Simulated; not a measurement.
# F6FeNb, r2SCAN: a self-consistent calculation at fixed positions

Program: an electronic-structure code (development build), plane waves with its own PAW datasets. The cell matches entry 1000243 of the Crystallography Open Database, at 1.037 times its volume per atom.

## Input

Lengths are in Å, energies in eV and positions fractional. Keys for the starting density, mixing and convergence are left out.

```yaml
crystal:
  lattice:
    - [5.486054, 0.0, 0.0]
    - [-2.743027, 4.751068, 0.0]
    - [-2.743027, 1.583689, 4.747748]
  atoms:
    - { symbol: F, position: [0.3454, 0.2543, 0.2598] }
    - { symbol: F, position: [0.7457, 0.8313, 0.2598] }
    - { symbol: F, position: [0.1687, 0.6546, 0.2598] }
    - { symbol: F, position: [0.6546, 0.7457, 0.7402] }
    - { symbol: F, position: [0.2543, 0.1687, 0.7402] }
    - { symbol: F, position: [0.8313, 0.3454, 0.7402] }
    - { symbol: Fe, position: [0.0, 0.0, 0.0] }
    - { symbol: Nb, position: [0.5, 0.5, 0.5] }
kpoints:
  mp_grid: { grid: [4, 4, 4], shift: [0.0, 0.0, 0.5] }
magnetization:
  spin_polarized: false
scf:
  occupations: { method: fermi_dirac }
  lower_state_search: "off"
hamiltonian:
  pseudopotentials: { kind: paw }
  xc: r2scan
basis:
  ecutwfc: 500
```

## Result

- Free energy: -13911.5667 eV per cell, -1738.9458 eV per atom (its zero depends on the PAW datasets)
- Energy extrapolated to zero smearing: -13911.4544 eV per cell
- Valence electrons: 71
- k-points at the start of the run: 12
- Spin: not polarised

Electrons near each atom are the smooth valence density's integral over a sphere (radii in Å: F 0.96, Fe 1.40, Nb 1.40). The spheres may overlap, only waves up to 11 Å⁻¹ are summed, and the values aren't ionic charges.

| Atom | Electrons |
|---|---|
| F 1 | 6.75 |
| F 2 | 6.75 |
| F 3 | 6.75 |
| F 4 | 6.75 |
| F 5 | 6.75 |
| F 6 | 6.75 |
| Fe 7 | 15.31 |
| Nb 8 | 11.69 |

Long-wave Fourier components of the smooth valence density, as its integral over the cell times exp(-iG·r), in electrons:

| h k l | d, Å | Re | Im |
|---|---|---|---|
| 0 0 1 | 4.748 | 1.88 | 0.00 |
| 0 1 0 | 4.507 | 3.03 | 0.00 |
| 1 -1 -1 | 4.507 | 3.03 | 0.00 |
| 1 0 0 | 4.507 | 3.03 | 0.00 |
| 0 1 1 | 3.952 | 29.6 | 0.00 |
| 1 0 -1 | 3.952 | 29.6 | 0.00 |
| 1 -1 0 | 3.952 | 29.6 | 0.00 |
| 0 1 -1 | 2.849 | 9.91 | 0.00 |
| 1 0 1 | 2.849 | 9.91 | 0.00 |
| 1 -1 -2 | 2.849 | 9.91 | 0.00 |
| 1 -2 -1 | 2.743 | 3.74 | 0.00 |
| 1 1 0 | 2.743 | 3.74 | 0.00 |
| 2 -1 -1 | 2.743 | 3.74 | 0.00 |
| 0 1 2 | 2.443 | 4.99 | 0.00 |

This state isn't known to be the ground state.
